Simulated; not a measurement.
# O4BrGdBi2, PBEsol: a self-consistent calculation at fixed positions

Program: an electronic-structure code (development build), plane waves with its own PAW datasets. The cell matches entry 1526516 of the Crystallography Open Database, at 0.994 times its volume per atom.

## Input

Lengths are in Å, energies in eV and positions fractional. Keys for the starting density, mixing and convergence are left out.

```yaml
crystal:
  lattice:
    - [3.88761, 0.0, 0.0]
    - [0.0, 3.88761, 0.0]
    - [0.0, 0.0, 9.152719]
  atoms:
    - { symbol: O, position: [0.5, 0.0, 0.847] }
    - { symbol: O, position: [0.0, 0.5, 0.847] }
    - { symbol: O, position: [0.5, 0.0, 0.153] }
    - { symbol: O, position: [0.0, 0.5, 0.153] }
    - { symbol: Br, position: [0.0, 0.0, 0.5] }
    - { symbol: Gd, position: [0.0, 0.0, 0.0] }
    - { symbol: Bi, position: [0.5, 0.5, 0.7265] }
    - { symbol: Bi, position: [0.5, 0.5, 0.2735] }
kpoints:
  mp_grid: { grid: [5, 5, 2], shift: [0.5, 0.5, 0.0] }
magnetization:
  spin_polarized: false
scf:
  occupations: { method: fermi_dirac }
  lower_state_search: "off"
hamiltonian:
  pseudopotentials: { kind: paw }
  xc: pbesol
basis:
  ecutwfc: 420
```

## Result

- Free energy: -38690.1240 eV per cell, -4836.2655 eV per atom (its zero depends on the PAW datasets)
- Energy extrapolated to zero smearing: -38689.7025 eV per cell
- Valence electrons: 79
- k-points at the start of the run: 12
- Spin: not polarised

Electrons near each atom are the smooth valence density's integral over a sphere (radii in Å: O 0.95, Br 1.40, Gd 1.40, Bi 1.40). The spheres may overlap, only waves up to 11 Å⁻¹ are summed, and the values aren't ionic charges.

| Atom | Electrons |
|---|---|
| O 1 | 5.66 |
| O 2 | 5.66 |
| O 3 | 5.66 |
| O 4 | 5.66 |
| Br 5 | 6.05 |
| Gd 6 | 15.89 |
| Bi 7 | 12.75 |
| Bi 8 | 12.75 |

Long-wave Fourier components of the smooth valence density, as its integral over the cell times exp(-iG·r), in electrons:

| h k l | d, Å | Re | Im |
|---|---|---|---|
| 0 0 1 | 9.153 | 19.7 | 0.00 |
| 0 0 2 | 4.576 | -9.60 | 0.00 |
| 0 1 0 | 3.888 | -2.67 | 0.00 |
| 1 0 0 | 3.888 | -2.67 | 0.00 |
| 0 1 1 | 3.578 | 11.1 | 0.00 |
| 0 1 -1 | 3.578 | 11.1 | 0.00 |
| 1 0 1 | 3.578 | 11.1 | 0.00 |
| 1 0 -1 | 3.578 | 11.1 | 0.00 |
| 0 0 3 | 3.051 | -3.01 | 0.00 |
| 0 1 2 | 2.963 | 28.0 | 0.00 |
| 0 1 -2 | 2.963 | 28.0 | 0.00 |
| 1 0 2 | 2.963 | 28.0 | 0.00 |
| 1 0 -2 | 2.963 | 28.0 | 0.00 |
| 1 1 0 | 2.749 | 9.35 | 0.00 |

This state isn't known to be the ground state.
